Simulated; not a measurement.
# Nd3Pd3Tl3, r2SCAN: a self-consistent calculation at fixed positions

Program: an electronic-structure code (development build), plane waves with its own PAW datasets. The cell is a known structure type with other elements put in, at an estimated volume. It was generated, and needn't be a real material.

## Input

Lengths are in Å, energies in eV and positions fractional. Keys for the starting density, mixing and convergence are left out.

```yaml
crystal:
  lattice:
    - [7.68890644, 0.0, 0.0]
    - [-3.84445371, 6.65879033, 0.0]
    - [0.0, 0.0, 3.93283751]
  atoms:
    - { symbol: Nd, position: [0.585, 0.0, 0.5] }
    - { symbol: Nd, position: [0.415, 0.415, 0.5] }
    - { symbol: Nd, position: [0.0, 0.585, 0.5] }
    - { symbol: Pd, position: [0.0, 0.0, 0.5] }
    - { symbol: Tl, position: [0.245, 0.0, 0.0] }
    - { symbol: Tl, position: [0.755, 0.755, 0.0] }
    - { symbol: Tl, position: [0.0, 0.245, 0.0] }
    - { symbol: Pd, position: [0.3333, 0.6667, 0.0] }
    - { symbol: Pd, position: [0.6667, 0.3333, 0.0] }
kpoints:
  mp_grid: { grid: [3, 3, 5], shift: [0.0, 0.0, 0.5] }
magnetization:
  spin_polarized: false
scf:
  occupations: { method: fermi_dirac, width: 0.0307 }
  lower_state_search: standard
hamiltonian:
  pseudopotentials: { kind: paw }
  xc: r2scan
basis:
  ecutwfc: 500
```

## Result

- Free energy: -77365.6782 eV per cell, -8596.1865 eV per atom (its zero depends on the PAW datasets)
- Energy extrapolated to zero smearing: -77365.5756 eV per cell
- Valence electrons: 135
- k-points at the start of the run: 23 (the crystal's symmetry wasn't imposed)
- Spin: not polarised

Electrons near each atom are the smooth valence density's integral over a sphere (radii in Å: Nd 1.40, Pd 1.40, Tl 1.40). The spheres may overlap, only waves up to 11 Å⁻¹ are summed, and the values aren't ionic charges.

| Atom | Electrons |
|---|---|
| Nd 1 | 11.54 |
| Nd 2 | 11.54 |
| Nd 3 | 11.54 |
| Pd 4 | 17.52 |
| Tl 5 | 11.50 |
| Tl 6 | 11.50 |
| Tl 7 | 11.50 |
| Pd 8 | 17.39 |
| Pd 9 | 17.39 |

Long-wave Fourier components of the smooth valence density, as its integral over the cell times exp(-iG·r), in electrons:

| h k l | d, Å | Re | Im |
|---|---|---|---|
| 0 1 0 | 6.659 | 3.54 | 0.00 |
| 1 -1 0 | 6.659 | 3.52 | 0.00 |
| 1 0 0 | 6.659 | 3.54 | 0.00 |
| 0 0 1 | 3.933 | 14.5 | 0.00 |
| 1 -2 0 | 3.845 | 22.6 | -0.77 |
| 1 1 0 | 3.845 | 22.6 | -0.77 |
| 2 -1 0 | 3.845 | 22.6 | 0.77 |
| 0 1 1 | 3.386 | -11.9 | 0.00 |
| 0 1 -1 | 3.386 | -11.9 | 0.00 |
| 1 -1 1 | 3.386 | -11.9 | 0.00 |
| 1 -1 -1 | 3.386 | -11.9 | 0.00 |
| 1 0 1 | 3.386 | -11.9 | 0.00 |
| 1 0 -1 | 3.386 | -11.9 | 0.00 |
| 0 2 0 | 3.329 | 6.76 | 0.00 |

This state isn't known to be the ground state.
